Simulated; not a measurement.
# Y3C9, r2SCAN: a self-consistent calculation at fixed positions

Program: an electronic-structure code (development build), plane waves with its own PAW datasets. The cell is a known structure type with other elements put in, at an estimated volume. It was generated, and needn't be a real material.

## Input

Lengths are in Å, energies in eV and positions fractional. Keys for the starting density, mixing and convergence are left out.

```yaml
crystal:
  lattice:
    - [5.236094, 0.0, 0.0]
    - [0.0, 5.236094, 0.0]
    - [0.0, 0.0, 5.236094]
  atoms:
    - { symbol: "Y", position: [0.5, 0.5, 0.0] }
    - { symbol: "Y", position: [0.0, 0.5, 0.5] }
    - { symbol: "Y", position: [0.5, 0.0, 0.5] }
    - { symbol: C, position: [0.5, 0.5, 0.5] }
    - { symbol: C, position: [0.25, 0.25, 0.25] }
    - { symbol: C, position: [0.75, 0.25, 0.25] }
    - { symbol: C, position: [0.75, 0.75, 0.25] }
    - { symbol: C, position: [0.25, 0.75, 0.25] }
    - { symbol: C, position: [0.25, 0.75, 0.75] }
    - { symbol: C, position: [0.75, 0.75, 0.75] }
    - { symbol: C, position: [0.75, 0.25, 0.75] }
    - { symbol: C, position: [0.25, 0.25, 0.75] }
kpoints:
  mp_grid: { grid: [4, 4, 4], shift: [0.5, 0.5, 0.5] }
magnetization:
  spin_polarized: false
scf:
  occupations: { method: cold, width: 0.0101 }
  lower_state_search: "off"
hamiltonian:
  pseudopotentials: { kind: paw }
  xc: r2scan
total_charge: 2
basis:
  ecutwfc: 500
```

## Result

- Free energy: -13828.6080 eV per cell, -1152.3840 eV per atom (its zero depends on the PAW datasets)
- Energy extrapolated to zero smearing: -13828.6078 eV per cell
- Valence electrons: 67
- k-points at the start of the run: 4
- Spin: not polarised

Electrons near each atom are the smooth valence density's integral over a sphere (radii in Å: Y 1.40, C 1.06). The spheres may overlap, only waves up to 11 Å⁻¹ are summed, and the values aren't ionic charges.

| Atom | Electrons |
|---|---|
| Y 1 | 9.59 |
| Y 2 | 9.59 |
| Y 3 | 9.59 |
| C 4 | 3.33 |
| C 5 | 3.28 |
| C 6 | 3.28 |
| C 7 | 3.28 |
| C 8 | 3.28 |
| C 9 | 3.28 |
| C 10 | 3.28 |
| C 11 | 3.28 |
| C 12 | 3.28 |

Long-wave Fourier components of the smooth valence density, as its integral over the cell times exp(-iG·r), in electrons:

| h k l | d, Å | Re | Im |
|---|---|---|---|
| 0 0 1 | 5.236 | -11.5 | 0.00 |
| 0 1 0 | 5.236 | -11.5 | 0.00 |
| 1 0 0 | 5.236 | -11.5 | 0.00 |
| 0 1 1 | 3.703 | -3.96 | 0.00 |
| 0 1 -1 | 3.703 | -3.96 | 0.00 |
| 1 0 1 | 3.703 | -3.96 | 0.00 |
| 1 0 -1 | 3.703 | -3.96 | 0.00 |
| 1 1 0 | 3.703 | -3.96 | 0.00 |
| 1 -1 0 | 3.703 | -3.96 | 0.00 |
| 1 1 1 | 3.023 | 13.9 | 0.00 |
| 1 1 -1 | 3.023 | 13.9 | 0.00 |
| 1 -1 1 | 3.023 | 13.9 | 0.00 |
| 1 -1 -1 | 3.023 | 13.9 | 0.00 |
| 0 0 2 | 2.618 | 0.66 | 0.00 |

This state isn't known to be the ground state.
